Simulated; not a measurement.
# Ru3Zr2Si3, a composed functional: a self-consistent calculation at fixed positions

Program: an electronic-structure code (development build), plane waves with its own PAW datasets. The cell is a crystal's, with a point defect. It was generated, and needn't be a real material.

## Input

Lengths are in Å, energies in eV and positions fractional. Keys for the starting density, mixing and convergence are left out.

```yaml
crystal:
  lattice:
    - [3.369974, 6.019971, -0.072655]
    - [-3.41018, 6.043184, -0.150433]
    - [0.042727, -0.070756, 3.704063]
  atoms:
    - { symbol: Ru, position: [0.246109, 0.75142, 0.984316] }
    - { symbol: Ru, position: [0.754757, 0.006259, 0.994229] }
    - { symbol: Ru, position: [0.994772, 0.256047, 0.006927] }
    - { symbol: Zr, position: [0.58194, 0.425641, 0.498844] }
    - { symbol: Zr, position: [0.414744, 0.006462, 0.497154] }
    - { symbol: Si, position: [0.992443, 0.989035, 0.501401] }
    - { symbol: Si, position: [0.330292, 0.337005, 0.008309] }
    - { symbol: Si, position: [0.664619, 0.664863, 0.985818] }
kpoints:
  mp_grid: { grid: [3, 3, 5], shift: [0.0, 0.0, 0.5] }
magnetization:
  spin_polarized: false
scf:
  occupations: { method: fermi_dirac }
  lower_state_search: "off"
hamiltonian:
  pseudopotentials: { kind: paw }
  xc:
    exchange: { pbe: { weight: 1.0, kappa: 0.769, mu: 0.1704 } }
    correlation: pbe
basis:
  ecutwfc: 420
```

## Result

- Free energy: -27718.2124 eV per cell, -3464.7765 eV per atom (its zero depends on the PAW datasets)
- Energy extrapolated to zero smearing: -27718.0992 eV per cell
- Valence electrons: 84
- k-points at the start of the run: 23
- Spin: not polarised

Electrons near each atom are the smooth valence density's integral over a sphere (radii in Å: Ru 1.40, Zr 1.40, Si 1.40). The spheres may overlap, only waves up to 11 Å⁻¹ are summed, and the values aren't ionic charges.

| Atom | Electrons |
|---|---|
| Ru 1 | 15.13 |
| Ru 2 | 15.14 |
| Ru 3 | 15.00 |
| Zr 4 | 10.02 |
| Zr 5 | 9.97 |
| Si 6 | 3.73 |
| Si 7 | 3.39 |
| Si 8 | 3.43 |

Long-wave Fourier components of the smooth valence density, as its integral over the cell times exp(-iG·r), in electrons:

| h k l | d, Å | Re | Im |
|---|---|---|---|
| 1 1 0 | 6.028 | 16.1 | -4.60 |
| 0 1 0 | 5.924 | 14.4 | -5.07 |
| 1 0 0 | 5.894 | -2.10 | 0.38 |
| 0 0 1 | 3.701 | 21.1 | 0.95 |
| 1 2 0 | 3.466 | -17.6 | 16.5 |
| 2 1 0 | 3.448 | -7.95 | -10.7 |
| 1 -1 0 | 3.389 | -9.21 | 11.7 |
| 1 1 -1 | 3.208 | 8.36 | 2.14 |
| 0 1 -1 | 3.195 | 8.35 | 2.22 |
| 1 0 1 | 3.137 | 19.2 | 0.12 |
| 1 0 -1 | 3.132 | 18.2 | 0.67 |
| 1 1 1 | 3.103 | 6.93 | 4.15 |
| 0 1 1 | 3.086 | 5.18 | 2.69 |
| 2 2 0 | 3.014 | -0.58 | 6.20 |

This state isn't known to be the ground state.
